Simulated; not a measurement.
# Cu2Sc2O4, r2SCAN +U with spin-orbit coupling: a self-consistent calculation at fixed positions

Program: an electronic-structure code (development build), plane waves with its own PAW datasets. The cell matches entry 4000163 of the Crystallography Open Database, at 0.973 times its volume per atom.

## Input

Lengths are in Å, energies in eV and positions fractional. Keys for the starting density, mixing and convergence are left out.

```yaml
crystal:
  lattice:
    - [3.189636, 0.0, 0.0]
    - [-1.594818, 2.762306, 0.0]
    - [0.0, 0.0, 11.300322]
  atoms:
    - { symbol: Cu, position: [0.3333, 0.6667, 0.25], spin: 1, spin_axis: [0.0, 0.0, 1.0] }
    - { symbol: Cu, position: [0.6666, 0.3333, 0.75], spin: 1, spin_axis: [0.0, 0.0, 1.0] }
    - { symbol: Sc, position: [0.0, 0.0, 0.0] }
    - { symbol: Sc, position: [0.0, 0.0, 0.5] }
    - { symbol: O, position: [0.3333, 0.6667, 0.08955] }
    - { symbol: O, position: [0.6666, 0.3333, 0.58955] }
    - { symbol: O, position: [0.3333, 0.6667, 0.41045] }
    - { symbol: O, position: [0.6667, 0.3334, 0.91045] }
kpoints:
  mp_grid: { grid: [6, 6, 2], shift: [0.0, 0.0, 0.0] }
magnetization:
  noncollinear: true
  spin_orbit: true
scf:
  occupations: { method: fermi_dirac }
hamiltonian:
  pseudopotentials: { kind: paw_fr }
  xc: r2scan
  hubbard:
    projectors: all-electron-ortho-atomic
    sites: [{ species: Cu, l: d, u: 6.67, j: 0.5 }]
basis:
  ecutwfc: 500
```

## Result

- Free energy: -19821.8826 eV per cell, -2477.7353 eV per atom (its zero depends on the PAW datasets)
- Energy extrapolated to zero smearing: -19821.8826 eV per cell
- Valence electrons: 84
- k-points at the start of the run: 72
- Spin: spinor wavefunctions, with every site's spin moment under 0.01 μB

Electrons near each atom are the smooth valence density's integral over a sphere (radii in Å: Cu 1.40, Sc 1.40, O 0.95). The spheres may overlap, only waves up to 11 Å⁻¹ are summed, and the values aren't ionic charges.

| Atom | Electrons |
|---|---|
| Cu 1 | 19.17 |
| Cu 2 | 19.17 |
| Sc 3 | 10.02 |
| Sc 4 | 10.03 |
| O 5 | 5.83 |
| O 6 | 5.83 |
| O 7 | 5.83 |
| O 8 | 5.83 |

Eigenvalues of the Hubbard occupation matrices (spin and orbital together):

- Cu 1 3d: 0.89 0.89 1.00 1.00 1.00 1.00 1.00 1.00 1.00 1.00
- Cu 2 3d: 0.89 0.89 1.00 1.00 1.00 1.00 1.00 1.00 1.00 1.00

Long-wave Fourier components of the smooth valence density, as its integral over the cell times exp(-iG·r), in electrons:

| h k l | d, Å | Re | Im |
|---|---|---|---|
| 0 0 2 | 5.650 | -7.19 | 0.00 |
| 0 0 4 | 2.825 | 29.6 | 0.00 |
| 0 1 0 | 2.762 | -11.0 | 0.00 |
| 1 0 0 | 2.762 | -11.0 | -0.01 |
| 1 -1 0 | 2.762 | -11.0 | -0.01 |
| 0 1 1 | 2.683 | 31.7 | 0.00 |
| 0 1 -1 | 2.683 | -31.7 | 0.00 |
| 1 0 1 | 2.683 | -31.7 | -0.01 |
| 1 0 -1 | 2.683 | 31.7 | 0.01 |
| 1 -1 1 | 2.683 | 31.7 | 0.01 |
| 1 -1 -1 | 2.683 | -31.7 | -0.01 |
| 0 1 2 | 2.482 | 20.4 | 0.00 |
| 0 1 -2 | 2.482 | 20.4 | 0.00 |
| 1 0 2 | 2.482 | 20.4 | 0.01 |

This state isn't known to be the ground state.
